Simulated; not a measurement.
# In4Ca4Sr4, PBE: a self-consistent calculation at fixed positions

Program: an electronic-structure code (development build), plane waves with its own PAW datasets. The cell is a known structure type with other elements put in, then strained and with its atoms displaced. It was generated, and needn't be a real material.

## Input

Lengths are in Å, energies in eV and positions fractional. Keys for the starting density, mixing and convergence are left out.

```yaml
crystal:
  lattice:
    - [8.314872, -0.013388, 0.001311]
    - [-0.008216, 5.108505, -0.005321]
    - [0.001508, -0.009971, 9.567449]
  atoms:
    - { symbol: In, position: [0.277176, 0.250403, 0.392366] }
    - { symbol: In, position: [0.227111, 0.75764, 0.894956] }
    - { symbol: In, position: [0.76619, 0.215533, 0.095192] }
    - { symbol: In, position: [0.725301, 0.757207, 0.62607] }
    - { symbol: Ca, position: [0.154563, 0.192314, 0.080919] }
    - { symbol: Ca, position: [0.333433, 0.717246, 0.563707] }
    - { symbol: Ca, position: [0.643762, 0.219186, 0.433491] }
    - { symbol: Ca, position: [0.871489, 0.758779, 0.926103] }
    - { symbol: Sr, position: [0.015638, 0.239975, 0.697901] }
    - { symbol: Sr, position: [0.449773, 0.751381, 0.188655] }
    - { symbol: Sr, position: [0.508058, 0.257101, 0.805294] }
    - { symbol: Sr, position: [0.970198, 0.7837, 0.287891] }
kpoints:
  mp_grid: { grid: [2, 4, 2], shift: [0.5, 0.5, 0.5] }
magnetization:
  spin_polarized: false
scf:
  occupations: { method: fermi_dirac }
  lower_state_search: "off"
hamiltonian:
  pseudopotentials: { kind: paw }
  xc: pbe
basis:
  ecutwfc: 420
```

## Result

- Free energy: -43838.7246 eV per cell, -3653.2271 eV per atom (its zero depends on the PAW datasets)
- Energy extrapolated to zero smearing: -43838.4933 eV per cell
- Valence electrons: 132
- k-points at the start of the run: 8
- Spin: not polarised

Electrons near each atom are the smooth valence density's integral over a sphere (radii in Å: In 1.40, Ca 1.40, Sr 1.40). The spheres may overlap, only waves up to 11 Å⁻¹ are summed, and the values aren't ionic charges.

| Atom | Electrons |
|---|---|
| In 1 | 11.57 |
| In 2 | 11.57 |
| In 3 | 11.51 |
| In 4 | 11.51 |
| Ca 5 | 8.51 |
| Ca 6 | 8.46 |
| Ca 7 | 8.44 |
| Ca 8 | 8.51 |
| Sr 9 | 8.01 |
| Sr 10 | 8.02 |
| Sr 11 | 8.00 |
| Sr 12 | 8.02 |

Long-wave Fourier components of the smooth valence density, as its integral over the cell times exp(-iG·r), in electrons:

| h k l | d, Å | Re | Im |
|---|---|---|---|
| 0 0 1 | 9.567 | 2.48 | 1.06 |
| 1 0 0 | 8.315 | 0.52 | -3.10 |
| 1 0 1 | 6.277 | 10.2 | 0.97 |
| 1 0 -1 | 6.275 | 15.9 | -0.05 |
| 0 1 0 | 5.109 | 8.09 | 0.56 |
| 0 0 2 | 4.784 | 5.26 | -1.46 |
| 0 1 -1 | 4.510 | 16.4 | 6.12 |
| 0 1 1 | 4.502 | -8.25 | -2.10 |
| 1 -1 0 | 4.359 | 2.53 | 0.14 |
| 1 1 0 | 4.346 | 5.10 | 5.53 |
| 2 0 0 | 4.157 | -21.6 | 3.35 |
| 1 0 2 | 4.147 | 15.8 | -1.70 |
| 1 0 -2 | 4.146 | -18.5 | -0.30 |
| 1 -1 1 | 3.970 | -9.12 | -3.42 |

This state isn't known to be the ground state.
